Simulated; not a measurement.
# Ir4Lu4Ge4, PBE: a self-consistent calculation at fixed positions

Program: an electronic-structure code (development build), plane waves with its own PAW datasets. The cell is disordered. It was generated, and needn't be a real material.

## Input

Lengths are in Å, energies in eV and positions fractional. Keys for the starting density, mixing and convergence are left out.

```yaml
crystal:
  lattice:
    - [5.445778, -0.253403, 0.508445]
    - [0.853193, 6.582721, 0.923013]
    - [-1.442306, 0.527941, 6.235391]
  atoms:
    - { symbol: Ir, position: [0.009177, 0.019987, 0.72325] }
    - { symbol: Ir, position: [0.222971, 0.279222, 0.383252] }
    - { symbol: Ir, position: [0.038994, 0.576986, 0.637464] }
    - { symbol: Ir, position: [0.388493, 0.4675, 0.95684] }
    - { symbol: Lu, position: [0.72344, 0.348021, 0.418125] }
    - { symbol: Lu, position: [0.765974, 0.706561, 0.051112] }
    - { symbol: Lu, position: [0.295176, 0.69738, 0.270002] }
    - { symbol: Lu, position: [0.501647, 0.116785, 0.794295] }
    - { symbol: Ge, position: [0.851591, 0.3555, 0.907475] }
    - { symbol: Ge, position: [0.537185, 0.994759, 0.391904] }
    - { symbol: Ge, position: [0.831882, 0.072378, 0.172054] }
    - { symbol: Ge, position: [0.409235, 0.761862, 0.672555] }
kpoints:
  mp_grid: { grid: [4, 3, 3], shift: [0.5, 0.5, 0.5] }
magnetization:
  spin_polarized: false
scf:
  occupations: { method: fermi_dirac }
  lower_state_search: "off"
hamiltonian:
  pseudopotentials: { kind: paw }
  xc: pbe
basis:
  ecutwfc: 420
```

## Result

- Free energy: -123849.7952 eV per cell, -10320.8163 eV per atom (its zero depends on the PAW datasets)
- Energy extrapolated to zero smearing: -123849.6598 eV per cell
- Valence electrons: 224
- k-points at the start of the run: 18
- Spin: not polarised

Electrons near each atom are the smooth valence density's integral over a sphere (radii in Å: Ir 1.40, Lu 1.40, Ge 1.40). The spheres may overlap, only waves up to 11 Å⁻¹ are summed, and the values aren't ionic charges.

| Atom | Electrons |
|---|---|
| Ir 1 | 15.80 |
| Ir 2 | 15.99 |
| Ir 3 | 15.99 |
| Ir 4 | 16.11 |
| Lu 5 | 23.27 |
| Lu 6 | 23.12 |
| Lu 7 | 23.14 |
| Lu 8 | 23.23 |
| Ge 9 | 13.30 |
| Ge 10 | 13.43 |
| Ge 11 | 13.29 |
| Ge 12 | 13.41 |

Long-wave Fourier components of the smooth valence density, as its integral over the cell times exp(-iG·r), in electrons:

| h k l | d, Å | Re | Im |
|---|---|---|---|
| 0 1 0 | 6.535 | -8.34 | -5.73 |
| 0 0 1 | 6.231 | -3.10 | 0.23 |
| 1 0 0 | 5.383 | -18.6 | 11.6 |
| 0 1 1 | 5.046 | 4.43 | 27.7 |
| 1 0 -1 | 4.434 | -4.59 | 18.6 |
| 1 1 0 | 4.430 | 8.54 | 6.96 |
| 0 1 -1 | 4.114 | -15.3 | 3.18 |
| 1 -1 0 | 3.925 | -31.2 | 7.87 |
| 1 0 1 | 3.788 | 4.57 | 22.1 |
| 1 -1 -1 | 3.744 | 16.0 | 7.69 |
| 1 1 1 | 3.622 | -9.16 | -7.05 |
| 1 1 -1 | 3.599 | -5.01 | 23.8 |
| 0 2 0 | 3.268 | -13.4 | -20.8 |
| 0 2 1 | 3.168 | 10.8 | 8.90 |

This state isn't known to be the ground state.
